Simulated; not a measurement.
# N2Pr2, PBE: a self-consistent calculation at fixed positions

Program: an electronic-structure code (development build), plane waves with its own PAW datasets. The cell is strained, with displaced atoms. It was generated, and needn't be a real material.

## Input

Lengths are in Å, energies in eV and positions fractional. Keys for the starting density, mixing and convergence are left out.

```yaml
crystal:
  lattice:
    - [-2.686278, 0.080965, 2.669205]
    - [2.582225, 0.093578, 2.565153]
    - [0.012613, 5.413166, 0.174543]
  atoms:
    - { symbol: "N", position: [0.008021, 0.0757, 0.023448] }
    - { symbol: "N", position: [0.503726, 0.441299, 0.499697] }
    - { symbol: Pr, position: [0.97331, 0.992527, 0.486009], spin: 2, spin_axis: [1.0, 0.0, 0.0] }
    - { symbol: Pr, position: [0.530251, 0.58303, 0.990393], spin: 2, spin_axis: [-0.5, 0.86602, 0.0] }
kpoints:
  mp_grid: { grid: [5, 5, 4], shift: [0.5, 0.5, 0.5] }
magnetization:
  noncollinear: true
  spin_orbit: false
scf:
  occupations: { method: fermi_dirac, width: 0.0113 }
hamiltonian:
  pseudopotentials: { kind: paw }
  xc: pbe
basis:
  ecutwfc: 420
```

## Result

- Free energy: -14641.8215 eV per cell, -3660.4554 eV per atom (its zero depends on the PAW datasets)
- Energy extrapolated to zero smearing: -14641.8205 eV per cell
- Valence electrons: 36
- k-points at the start of the run: 50
- Spin: spinor wavefunctions
- Total spin moment of the cell: about (2.0, 3.4, 0.0) μB

Electrons near each atom are the smooth valence density's integral over a sphere (radii in Å: N 1.02, Pr 1.40). The spheres may overlap, only waves up to 11 Å⁻¹ are summed, and the values aren't ionic charges. The spin moments are the program's own, under a smooth weight round each atom that overlaps its neighbours', so an atom can show some of a neighbour's spin and they needn't add up to the total.

| Atom | Electrons | Spin moment (x, y, z), μB |
|---|---|---|
| N 1 | 4.68 | -0.05, -0.08, 0.00 |
| N 2 | 4.67 | -0.05, -0.08, 0.00 |
| Pr 3 | 10.44 | 0.92, 1.54, 0.00 |
| Pr 4 | 10.40 | 0.95, 1.60, 0.00 |

Long-wave Fourier components of the smooth valence density, as its integral over the cell times exp(-iG·r), in electrons:

| h k l | d, Å | Re | Im |
|---|---|---|---|
| 0 0 1 | 5.404 | -0.04 | -0.97 |
| 1 0 0 | 3.784 | 0.03 | 2.54 |
| 0 1 0 | 3.636 | 0.76 | 0.55 |
| 1 0 1 | 3.164 | -4.59 | -1.55 |
| 0 1 1 | 3.090 | -4.79 | 1.03 |
| 1 0 -1 | 3.039 | -4.22 | 1.22 |
| 0 1 -1 | 2.949 | -3.61 | 3.40 |
| 0 0 2 | 2.702 | 15.7 | 0.47 |
| 1 -1 0 | 2.633 | 14.5 | 2.13 |
| 1 1 0 | 2.611 | 13.3 | -2.48 |
| 1 1 1 | 2.414 | -1.03 | -6.16 |
| 1 -1 -1 | 2.373 | -0.32 | 3.37 |
| 1 -1 1 | 2.361 | -0.10 | 2.45 |
| 1 1 -1 | 2.293 | -1.00 | -4.67 |

This state isn't known to be the ground state. An open f shell has many self-consistent states, and a run often ends in a higher one.
